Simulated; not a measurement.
# YMn4Al8, r2SCAN: a self-consistent calculation at fixed positions

Program: an electronic-structure code (development build), plane waves with its own PAW datasets. The cell is a known structure type with other elements put in, at an estimated volume. It was generated, and needn't be a real material.

## Input

Lengths are in Å, energies in eV and positions fractional. Keys for the starting density, mixing and convergence are left out.

```yaml
crystal:
  lattice:
    - [0.0, 0.0, 5.103831]
    - [4.422164, -4.422164, 2.551916]
    - [4.422164, 4.422164, -2.551916]
  atoms:
    - { symbol: "Y", position: [0.0, 0.0, 0.0] }
    - { symbol: Mn, position: [0.5, 0.0, 0.5] }
    - { symbol: Mn, position: [0.5, 0.5, 0.0] }
    - { symbol: Mn, position: [0.0, 0.0, 0.5] }
    - { symbol: Mn, position: [0.0, 0.5, 0.0] }
    - { symbol: Al, position: [0.5, 0.781, 0.781] }
    - { symbol: Al, position: [0.281, 0.219, 0.781] }
    - { symbol: Al, position: [0.5, 0.219, 0.219] }
    - { symbol: Al, position: [0.719, 0.781, 0.219] }
    - { symbol: Al, position: [0.0, 0.3378, 0.3378] }
    - { symbol: Al, position: [0.3378, 0.6622, 0.3378] }
    - { symbol: Al, position: [0.0, 0.6622, 0.6622] }
    - { symbol: Al, position: [0.6622, 0.3378, 0.6622] }
kpoints:
  mp_grid: { grid: [4, 3, 3], shift: [0.0, 0.5, 0.5] }
magnetization:
  spin_polarized: false
scf:
  occupations: { method: cold, width: 0.0571 }
  lower_state_search: "off"
hamiltonian:
  pseudopotentials: { kind: paw }
  xc: r2scan
basis:
  ecutwfc: 500
```

## Result

- Free energy: -23801.5953 eV per cell, -1830.8919 eV per atom (its zero depends on the PAW datasets)
- Energy extrapolated to zero smearing: -23801.5941 eV per cell
- Valence electrons: 95
- k-points at the start of the run: 14
- Spin: not polarised

Electrons near each atom are the smooth valence density's integral over a sphere (radii in Å: Y 1.40, Mn 1.40, Al 1.40). The spheres may overlap, only waves up to 11 Å⁻¹ are summed, and the values aren't ionic charges.

| Atom | Electrons |
|---|---|
| Y 1 | 8.92 |
| Mn 2 | 14.79 |
| Mn 3 | 14.79 |
| Mn 4 | 14.79 |
| Mn 5 | 14.79 |
| Al 6 | 2.37 |
| Al 7 | 2.37 |
| Al 8 | 2.37 |
| Al 9 | 2.37 |
| Al 10 | 2.20 |
| Al 11 | 2.20 |
| Al 12 | 2.20 |
| Al 13 | 2.20 |

Long-wave Fourier components of the smooth valence density, as its integral over the cell times exp(-iG·r), in electrons:

| h k l | d, Å | Re | Im |
|---|---|---|---|
| 0 0 1 | 6.254 | 6.26 | 0.00 |
| 0 1 0 | 6.254 | 6.26 | 0.00 |
| 0 1 -1 | 4.422 | -41.1 | 0.00 |
| 0 1 1 | 4.422 | -41.1 | 0.00 |
| 1 0 0 | 4.421 | 5.43 | 0.00 |
| 1 0 -1 | 4.421 | 5.44 | 0.00 |
| 1 1 0 | 4.421 | 5.44 | 0.00 |
| 1 1 -1 | 4.421 | 5.44 | 0.00 |
| 0 0 2 | 3.127 | 44.9 | 0.00 |
| 0 2 0 | 3.127 | 44.9 | 0.00 |
| 1 0 1 | 3.126 | 5.18 | 0.00 |
| 1 0 -2 | 3.126 | 5.19 | 0.00 |
| 1 1 1 | 3.126 | 5.19 | 0.00 |
| 1 1 -2 | 3.126 | 5.19 | 0.00 |

This state isn't known to be the ground state.
